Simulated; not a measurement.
# Sn2Ni2Co2, r2SCAN: a self-consistent calculation at fixed positions

Program: an electronic-structure code (development build), plane waves with its own PAW datasets. The cell is strained, with displaced atoms. It was generated, and needn't be a real material.

## Input

Lengths are in Å, energies in eV and positions fractional. Keys for the starting density, mixing and convergence are left out.

```yaml
crystal:
  lattice:
    - [2.005735, 3.465878, -0.015147]
    - [-2.01316, 3.470165, 0.000308]
    - [-0.019536, -0.010829, 5.127831]
  atoms:
    - { symbol: Sn, position: [0.318584, 0.379711, 0.276753] }
    - { symbol: Sn, position: [0.633446, 0.681086, 0.747863] }
    - { symbol: Ni, position: [0.360134, 0.308838, 0.745795] }
    - { symbol: Ni, position: [0.689594, 0.672389, 0.256178] }
    - { symbol: Co, position: [0.98907, 0.012753, 0.00541] }
    - { symbol: Co, position: [0.998534, 0.024885, 0.490002] }
kpoints:
  mp_grid: { grid: [5, 5, 4], shift: [0.5, 0.5, 0.0] }
magnetization:
  spin_polarized: false
scf:
  occupations: { method: fermi_dirac }
  lower_state_search: "off"
hamiltonian:
  pseudopotentials: { kind: paw }
  xc: r2scan
basis:
  ecutwfc: 500
```

## Result

- Free energy: -34028.6131 eV per cell, -5671.4355 eV per atom (its zero depends on the PAW datasets)
- Energy extrapolated to zero smearing: -34028.5425 eV per cell
- Valence electrons: 98
- k-points at the start of the run: 51
- Spin: not polarised

Electrons near each atom are the smooth valence density's integral over a sphere (radii in Å: Sn 1.40, Ni 1.38, Co 1.39). The spheres may overlap, only waves up to 11 Å⁻¹ are summed, and the values aren't ionic charges.

| Atom | Electrons |
|---|---|
| Sn 1 | 13.01 |
| Sn 2 | 12.99 |
| Ni 3 | 18.50 |
| Ni 4 | 18.49 |
| Co 5 | 17.00 |
| Co 6 | 17.20 |

Long-wave Fourier components of the smooth valence density, as its integral over the cell times exp(-iG·r), in electrons:

| h k l | d, Å | Re | Im |
|---|---|---|---|
| 0 0 1 | 5.128 | -3.09 | -1.31 |
| 0 1 0 | 3.481 | 4.31 | -1.89 |
| 1 0 0 | 3.474 | 2.44 | 1.87 |
| 1 1 0 | 3.468 | 3.90 | -0.26 |
| 1 0 -1 | 2.888 | -8.88 | 8.54 |
| 0 1 1 | 2.886 | 13.2 | 4.26 |
| 1 1 -1 | 2.878 | 8.59 | 0.29 |
| 0 1 -1 | 2.874 | -10.2 | -0.99 |
| 1 1 1 | 2.867 | -6.36 | 0.93 |
| 1 0 1 | 2.865 | 10.9 | -5.19 |
| 0 0 2 | 2.564 | -15.8 | 3.12 |
| 1 0 -2 | 2.072 | 35.8 | -0.29 |
| 0 1 2 | 2.069 | 34.7 | -4.06 |
| 1 1 -2 | 2.066 | 36.0 | -2.40 |

This state isn't known to be the ground state.
